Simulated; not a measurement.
# GdS4, r2SCAN: a self-consistent calculation at fixed positions

Program: an electronic-structure code (development build), plane waves with its own PAW datasets. The system is an isolated atom, molecule or cluster in a periodic box.

## Input

Lengths are in Å, energies in eV and positions fractional. Keys for the starting density, mixing and convergence are left out.

```yaml
crystal:
  lattice:
    - [8.710814, 0.0, 0.0]
    - [0.0, 12.28285, 0.0]
    - [0.0, 0.0, 12.126519]
  atoms:
    - { symbol: Gd, position: [0.501490491, 0.501069699, 0.501574682] }
    - { symbol: S, position: [0.57053706, 0.386265653, 0.691504897] }
    - { symbol: S, position: [0.42946294, 0.617740495, 0.308495103] }
    - { symbol: S, position: [0.547945743, 0.3045687, 0.387186492] }
    - { symbol: S, position: [0.453058607, 0.6954313, 0.611091776] }
kpoints:
  mp_grid: { grid: [1, 1, 1], shift: [0.0, 0.0, 0.0] }
magnetization:
  spin_polarized: false
scf:
  occupations: { method: fermi_dirac }
hamiltonian:
  pseudopotentials: { kind: paw }
  xc: r2scan
basis:
  ecutwfc: 500
```

## Result

- Free energy: -12956.1777 eV per cell, -2591.2355 eV per atom (its zero depends on the PAW datasets)
- Energy extrapolated to zero smearing: -12955.9278 eV per cell
- Valence electrons: 42
- k-points at the start of the run: 1
- Spin: not polarised

Electrons near each atom are the smooth valence density's integral over a sphere (radii in Å: Gd 1.40, S 1.32). The spheres may overlap, only waves up to 11 Å⁻¹ are summed, and the values aren't ionic charges.

| Atom | Electrons |
|---|---|
| Gd 1 | 15.66 |
| S 2 | 4.90 |
| S 3 | 4.88 |
| S 4 | 4.88 |
| S 5 | 4.90 |

Long-wave Fourier components of the smooth valence density, as its integral over the cell times exp(-iG·r), in electrons:

| h k l | d, Å | Re | Im |
|---|---|---|---|
| 0 1 0 | 12.283 | -29.3 | 0.22 |
| 0 0 1 | 12.127 | -29.8 | 0.13 |
| 1 0 0 | 8.711 | -36.7 | 0.18 |
| 0 1 1 | 8.630 | 22.0 | -0.42 |
| 0 1 -1 | 8.630 | 21.7 | 0.05 |
| 1 1 0 | 7.105 | 32.0 | -0.40 |
| 1 -1 0 | 7.105 | 20.2 | 0.01 |
| 1 0 1 | 7.075 | 24.5 | -0.28 |
| 1 0 -1 | 7.075 | 28.9 | -0.03 |
| 0 2 0 | 6.141 | 8.47 | -0.23 |
| 1 1 1 | 6.130 | -20.6 | 0.48 |
| 1 1 -1 | 6.130 | -25.7 | 0.18 |
| 1 -1 1 | 6.130 | -14.7 | 0.26 |
| 1 -1 -1 | 6.130 | -19.0 | -0.29 |

This state isn't known to be the ground state.
